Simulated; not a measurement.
# CuMn3N, a composed functional: a self-consistent calculation at fixed positions

Program: an electronic-structure code (development build), plane waves with its own PAW datasets. The cell is a known structure type with other elements put in, at an estimated volume. It was generated, and needn't be a real material.

## Input

Lengths are in Å, energies in eV and positions fractional. Keys for the starting density, mixing and convergence are left out.

```yaml
crystal:
  lattice:
    - [3.940064, 0.0, 0.0]
    - [0.0, 3.940064, 0.0]
    - [0.0, 0.0, 3.940064]
  atoms:
    - { symbol: Cu, position: [0.0, 0.0, 0.0], spin: 1.0 }
    - { symbol: Mn, position: [0.0, 0.5, 0.5], spin: 4.5 }
    - { symbol: Mn, position: [0.5, 0.0, 0.5], spin: 4.5 }
    - { symbol: Mn, position: [0.5, 0.5, 0.0], spin: 4.5 }
    - { symbol: "N", position: [0.5, 0.5, 0.5] }
kpoints:
  mp_grid: { grid: [5, 5, 5], shift: [0.5, 0.5, 0.5] }
magnetization:
  spin_polarized: true
scf:
  occupations: { method: fermi_dirac }
hamiltonian:
  pseudopotentials: { kind: paw }
  xc: { exchange: r2scan, correlation: pbesol }
basis:
  ecutwfc: 500
```

## Result

- Free energy: -18747.3902 eV per cell, -3749.4780 eV per atom (its zero depends on the PAW datasets)
- Energy extrapolated to zero smearing: -18747.3724 eV per cell
- Valence electrons: 69
- k-points at the start of the run: 10
- Spin: collinear
- Total spin moment of the cell: about 10.9 μB

Electrons near each atom are the smooth valence density's integral over a sphere (radii in Å: Cu 1.40, Mn 1.40, N 1.02). The spheres may overlap, only waves up to 11 Å⁻¹ are summed, and the values aren't ionic charges. The spin moments are the program's own, from other spheres that don't overlap.

| Atom | Electrons | Spin moment, μB |
|---|---|---|
| Cu 1 | 18.57 | 0.04 |
| Mn 2 | 14.69 | 3.24 |
| Mn 3 | 14.69 | 3.24 |
| Mn 4 | 14.69 | 3.24 |
| N 5 | 5.25 | -0.06 |

Long-wave Fourier components of the smooth valence density, as its integral over the cell times exp(-iG·r), in electrons:

| h k l | d, Å | Re | Im |
|---|---|---|---|
| 0 0 1 | 3.940 | 0.33 | 0.00 |
| 0 1 0 | 3.940 | 0.33 | 0.00 |
| 1 0 0 | 3.940 | 0.33 | 0.00 |
| 0 1 1 | 2.786 | 7.37 | 0.00 |
| 0 1 -1 | 2.786 | 7.37 | 0.00 |
| 1 0 1 | 2.786 | 7.37 | 0.00 |
| 1 0 -1 | 2.786 | 7.37 | 0.00 |
| 1 1 0 | 2.786 | 7.37 | 0.00 |
| 1 -1 0 | 2.786 | 7.37 | 0.00 |
| 1 1 1 | 2.275 | 35.3 | 0.00 |
| 1 1 -1 | 2.275 | 35.3 | 0.00 |
| 1 -1 1 | 2.275 | 35.3 | 0.00 |
| 1 -1 -1 | 2.275 | 35.3 | 0.00 |
| 0 0 2 | 1.970 | 35.5 | 0.00 |

This state isn't known to be the ground state.
